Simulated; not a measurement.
# Ge4Ti4Gd4, r2SCAN: a self-consistent calculation at fixed positions

Program: an electronic-structure code (development build), plane waves with its own PAW datasets. The cell matches entry 1522056 of the Crystallography Open Database, at 1.045 times its volume per atom.

## Input

Lengths are in Å, energies in eV and positions fractional. Keys for the starting density, mixing and convergence are left out.

```yaml
crystal:
  lattice:
    - [0.0, 0.0, 15.68280868]
    - [-4.12518554, 4.12518554, 0.0]
    - [2.06259277, 2.06259277, -7.84140434]
  atoms:
    - { symbol: Ge, position: [0.1268, 0.0, 0.0], spin: 0.0 }
    - { symbol: Ge, position: [0.6268, 0.5, 0.0], spin: 0.0 }
    - { symbol: Ge, position: [0.3732, 0.5, 0.0], spin: 0.0 }
    - { symbol: Ge, position: [0.8732, 0.0, 0.0], spin: 0.0 }
    - { symbol: Ti, position: [0.25, 0.25, 0.5], spin: 1.0 }
    - { symbol: Ti, position: [0.75, 0.75, 0.5], spin: 1.0 }
    - { symbol: Ti, position: [0.25, 0.75, 0.5], spin: 1.0 }
    - { symbol: Ti, position: [0.75, 0.25, 0.5], spin: 1.0 }
    - { symbol: Gd, position: [0.3251, 0.0, 0.0], spin: 7.0 }
    - { symbol: Gd, position: [0.8251, 0.5, 0.0], spin: 7.0 }
    - { symbol: Gd, position: [0.1749, 0.5, 0.0], spin: 7.0 }
    - { symbol: Gd, position: [0.6749, 0.0, 0.0], spin: 7.0 }
kpoints:
  mp_grid: { grid: [4, 3, 6], shift: [0.5, 0.0, 0.0] }
magnetization:
  spin_polarized: true
scf:
  occupations: { method: fermi_dirac }
hamiltonian:
  pseudopotentials: { kind: paw }
  xc: r2scan
basis:
  ecutwfc: 500
```

## Result

- Free energy: -64623.5461 eV per cell, -5385.2955 eV per atom (its zero depends on the PAW datasets)
- Energy extrapolated to zero smearing: -64623.4683 eV per cell
- Valence electrons: 176
- k-points at the start of the run: 24
- Spin: collinear
- Total spin moment of the cell: about 36.2 μB

Electrons near each atom are the smooth valence density's integral over a sphere (radii in Å: Ge 1.40, Ti 1.40, Gd 1.40). The spheres may overlap, only waves up to 11 Å⁻¹ are summed, and the values aren't ionic charges. The spin moments are the program's own, from other spheres that don't overlap.

| Atom | Electrons | Spin moment, μB |
|---|---|---|
| Ge 1 | 13.14 | -0.14 |
| Ge 2 | 13.14 | -0.14 |
| Ge 3 | 13.14 | -0.14 |
| Ge 4 | 13.14 | -0.14 |
| Ti 5 | 10.69 | 1.08 |
| Ti 6 | 10.69 | 1.08 |
| Ti 7 | 10.69 | 1.08 |
| Ti 8 | 10.69 | 1.08 |
| Gd 9 | 15.71 | 7.28 |
| Gd 10 | 15.71 | 7.28 |
| Gd 11 | 15.71 | 7.28 |
| Gd 12 | 15.71 | 7.28 |

Long-wave Fourier components of the smooth valence density, as its integral over the cell times exp(-iG·r), in electrons:

| h k l | d, Å | Re | Im |
|---|---|---|---|
| 2 0 -1 | 7.841 | 4.58 | 0.00 |
| 1 1 0 | 3.990 | 8.05 | 0.00 |
| 1 1 -1 | 3.990 | 8.05 | 0.00 |
| 1 -1 0 | 3.990 | 8.05 | 0.00 |
| 1 -1 -1 | 3.990 | 8.05 | 0.00 |
| 4 0 -2 | 3.921 | -25.5 | 0.00 |
| 3 1 -2 | 3.238 | 13.7 | 0.00 |
| 3 1 -1 | 3.238 | 13.7 | 0.00 |
| 3 -1 -2 | 3.238 | 13.7 | 0.00 |
| 3 -1 -1 | 3.238 | 13.7 | 0.00 |
| 0 0 1 | 2.917 | 50.5 | 0.00 |
| 0 2 0 | 2.917 | 50.5 | 0.00 |
| 2 0 0 | 2.734 | -49.9 | 0.00 |
| 2 0 -2 | 2.734 | -49.9 | 0.00 |

This state isn't known to be the ground state.
